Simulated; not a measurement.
# Au2Pb2Ca2, a composed functional: a self-consistent calculation at fixed positions

Program: an electronic-structure code (development build), plane waves with its own PAW datasets. The cell is a known structure type with other elements put in, at an estimated volume. It was generated, and needn't be a real material.

## Input

Lengths are in Å, energies in eV and positions fractional. Keys for the starting density, mixing and convergence are left out.

```yaml
crystal:
  lattice:
    - [-2.33541, 3.68188, 4.032287]
    - [4.670821, 0.0, 0.0]
    - [2.33541, 3.68188, -4.032287]
  atoms:
    - { symbol: Au, position: [0.89909, 0.68259, 0.53391] }
    - { symbol: Au, position: [0.46609, 0.68259, 0.10091] }
    - { symbol: Pb, position: [0.3206, 0.013, 0.2946] }
    - { symbol: Pb, position: [0.7054, 0.013, 0.6794] }
    - { symbol: Ca, position: [0.3058, 0.3058, 0.6942] }
    - { symbol: Ca, position: [0.8876, 0.3876, 0.1124] }
kpoints:
  mp_grid: { grid: [4, 5, 4], shift: [0.0, 0.0, 0.0] }
magnetization:
  spin_polarized: false
scf:
  occupations: { method: fermi_dirac }
  lower_state_search: "off"
hamiltonian:
  pseudopotentials: { kind: paw }
  xc:
    exchange: { pbe: { weight: 1.0, kappa: 1.221, mu: 0.1723 } }
    correlation: pbesol
basis:
  ecutwfc: 420
```

## Result

- Free energy: -53508.2594 eV per cell, -8918.0432 eV per atom (its zero depends on the PAW datasets)
- Energy extrapolated to zero smearing: -53508.2251 eV per cell
- Valence electrons: 86
- k-points at the start of the run: 27
- Spin: not polarised

Electrons near each atom are the smooth valence density's integral over a sphere (radii in Å: Au 1.40, Pb 1.40, Ca 1.40). The spheres may overlap, only waves up to 11 Å⁻¹ are summed, and the values aren't ionic charges.

| Atom | Electrons |
|---|---|
| Au 1 | 17.97 |
| Au 2 | 17.97 |
| Pb 3 | 12.33 |
| Pb 4 | 12.33 |
| Ca 5 | 8.49 |
| Ca 6 | 8.44 |

Long-wave Fourier components of the smooth valence density, as its integral over the cell times exp(-iG·r), in electrons:

| h k l | d, Å | Re | Im |
|---|---|---|---|
| 0 0 1 | 5.438 | -7.45 | -4.51 |
| 1 0 0 | 5.438 | -7.45 | 4.51 |
| 0 1 0 | 4.042 | -0.23 | 13.8 |
| 1 -1 -1 | 4.042 | -0.23 | 13.8 |
| 1 0 -1 | 4.032 | -4.26 | -13.5 |
| 1 -1 0 | 3.944 | -0.81 | 0.00 |
| 0 1 1 | 3.944 | -0.81 | 0.00 |
| 1 0 1 | 3.682 | -25.5 | 0.00 |
| 1 -1 -2 | 2.820 | -12.8 | -4.44 |
| 2 -1 -1 | 2.820 | -12.8 | -4.44 |
| 0 1 -1 | 2.820 | -12.8 | -4.44 |
| 1 1 0 | 2.820 | -12.8 | -4.44 |
| 0 1 2 | 2.722 | -7.71 | 25.0 |
| 1 -1 1 | 2.722 | -7.71 | 25.0 |

This state isn't known to be the ground state.
